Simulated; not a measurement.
# EuB2Ir2, a composed functional: a self-consistent calculation at fixed positions

Program: an electronic-structure code (development build), plane waves with its own PAW datasets. The cell is a known structure type with other elements put in, at an estimated volume. It was generated, and needn't be a real material.

## Input

Lengths are in Å, energies in eV and positions fractional. Keys for the starting density, mixing and convergence are left out.

```yaml
crystal:
  lattice:
    - [0.0, 3.792753, 0.0]
    - [3.792753, 0.0, 0.0]
    - [1.896376, 1.896376, -4.705099]
  atoms:
    - { symbol: Eu, position: [0.0, 0.0, 0.0] }
    - { symbol: B, position: [0.3739, 0.3739, 0.2522] }
    - { symbol: B, position: [0.6261, 0.6261, 0.7478] }
    - { symbol: Ir, position: [0.75, 0.25, 0.5] }
    - { symbol: Ir, position: [0.25, 0.75, 0.5] }
kpoints:
  mp_grid: { grid: [3, 3, 3], shift: [0, 0, 0] }
magnetization:
  spin_polarized: false
scf:
  occupations: { method: fermi_dirac }
hamiltonian:
  pseudopotentials: { kind: paw }
  xc: { preset: r2scan0, exx: 0.14 }
basis:
  ecutwfc: 500
```

## Result

The hybrid ran on the mesh above. Its free energy and density were then corrected to a 5×5×4 mesh, by adding the change that an r2SCAN run showed between the two meshes.

- Free energy: -32980.6259 eV per cell, -6596.1252 eV per atom (its zero depends on the PAW datasets)
- Valence electrons: 57
- Spin: not polarised

Electrons near each atom are the smooth valence density's integral over a sphere (radii in Å: Eu 1.40, B 1.15, Ir 1.40). The spheres may overlap, only waves up to 11 Å⁻¹ are summed, and the values aren't ionic charges.

| Atom | Electrons |
|---|---|
| Eu 1 | 14.75 |
| B 2 | 2.91 |
| B 3 | 2.91 |
| Ir 4 | 16.48 |
| Ir 5 | 16.48 |

Long-wave Fourier components of the smooth valence density, as the integral over the cell of the density times exp(-iG·r), in electrons:

| h k l | d, Å | Re | Im |
|---|---|---|---|
| 0 0 1 | 4.705 | -14.2 | 0.00 |
| 0 1 1 | 3.518 | 8.51 | 0.00 |
| 1 0 1 | 3.518 | 8.50 | 0.00 |
| 0 1 0 | 3.518 | 8.50 | 0.00 |
| 1 0 0 | 3.518 | 8.51 | 0.00 |
| 1 1 1 | 2.682 | -6.96 | 0.00 |
| 1 -1 0 | 2.682 | -6.95 | 0.00 |
| 0 1 2 | 2.417 | 8.78 | 0.00 |
| 1 0 2 | 2.417 | 8.77 | 0.00 |
| 0 1 -1 | 2.417 | 8.78 | 0.00 |
| 1 0 -1 | 2.417 | 8.77 | 0.00 |
| 0 0 2 | 2.353 | 20.3 | 0.00 |
| 1 1 0 | 2.330 | 21.8 | 0.00 |
| 1 1 2 | 2.330 | 21.8 | 0.00 |

This state isn't known to be the ground state. Spin polarisation was switched off, and a magnetic state may lie much lower.
